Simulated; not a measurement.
# Pb2CaAl2, a composed functional: a self-consistent calculation at fixed positions

Program: an electronic-structure code (development build), plane waves with its own PAW datasets. The cell is a known structure type with other elements put in, then strained and with its atoms displaced. It was generated, and needn't be a real material.

## Input

Lengths are in Å, energies in eV and positions fractional. Keys for the starting density, mixing and convergence are left out.

```yaml
crystal:
  lattice:
    - [-0.026615, 4.530167, 0.02789]
    - [4.555333, -0.026615, -0.011646]
    - [2.279352, 2.21587, -5.849477]
  atoms:
    - { symbol: Pb, position: [0.397108, 0.394253, 0.210548] }
    - { symbol: Pb, position: [0.594115, 0.63553, 0.787811] }
    - { symbol: Ca, position: [0.001864, 0.04032, 0.018781] }
    - { symbol: Al, position: [0.728669, 0.245424, 0.527472] }
    - { symbol: Al, position: [0.222883, 0.767927, 0.506104] }
kpoints:
  mp_grid: { grid: [4, 4, 3], shift: [0.0, 0.0, 0.5] }
magnetization:
  spin_polarized: false
scf:
  occupations: { method: fermi_dirac, width: 0.0832 }
  lower_state_search: "off"
hamiltonian:
  pseudopotentials: { kind: paw }
  xc: { exchange: r2scan, correlation: pbe }
basis:
  ecutwfc: 500
```

## Result

- Free energy: -26738.7741 eV per cell, -5347.7548 eV per atom (its zero depends on the PAW datasets)
- Energy extrapolated to zero smearing: -26738.7473 eV per cell
- Valence electrons: 44
- k-points at the start of the run: 26
- Spin: not polarised

Electrons near each atom are the smooth valence density's integral over a sphere (radii in Å: Pb 1.40, Ca 1.40, Al 1.40). The spheres may overlap, only waves up to 11 Å⁻¹ are summed, and the values aren't ionic charges.

| Atom | Electrons |
|---|---|
| Pb 1 | 12.39 |
| Pb 2 | 12.43 |
| Ca 3 | 8.37 |
| Al 4 | 1.96 |
| Al 5 | 1.95 |

Long-wave Fourier components of the smooth valence density, as its integral over the cell times exp(-iG·r), in electrons:

| h k l | d, Å | Re | Im |
|---|---|---|---|
| 0 0 1 | 5.857 | 9.74 | -0.52 |
| 0 1 1 | 4.253 | -10.2 | -1.08 |
| 1 0 0 | 4.242 | -9.20 | -0.55 |
| 0 1 0 | 4.238 | -7.48 | -0.46 |
| 1 0 1 | 4.207 | -8.37 | -1.42 |
| 1 -1 0 | 3.231 | 20.4 | 3.10 |
| 1 1 1 | 3.193 | 20.1 | -3.20 |
| 1 0 -1 | 2.976 | 11.0 | 0.72 |
| 0 1 2 | 2.972 | 9.57 | -2.97 |
| 0 1 -1 | 2.957 | 12.6 | -1.48 |
| 1 0 2 | 2.940 | 12.0 | -1.10 |
| 0 0 2 | 2.929 | -7.05 | -1.61 |
| 1 -1 -1 | 2.844 | 10.9 | 2.68 |
| 1 -1 1 | 2.814 | 7.28 | 0.89 |

This state isn't known to be the ground state.
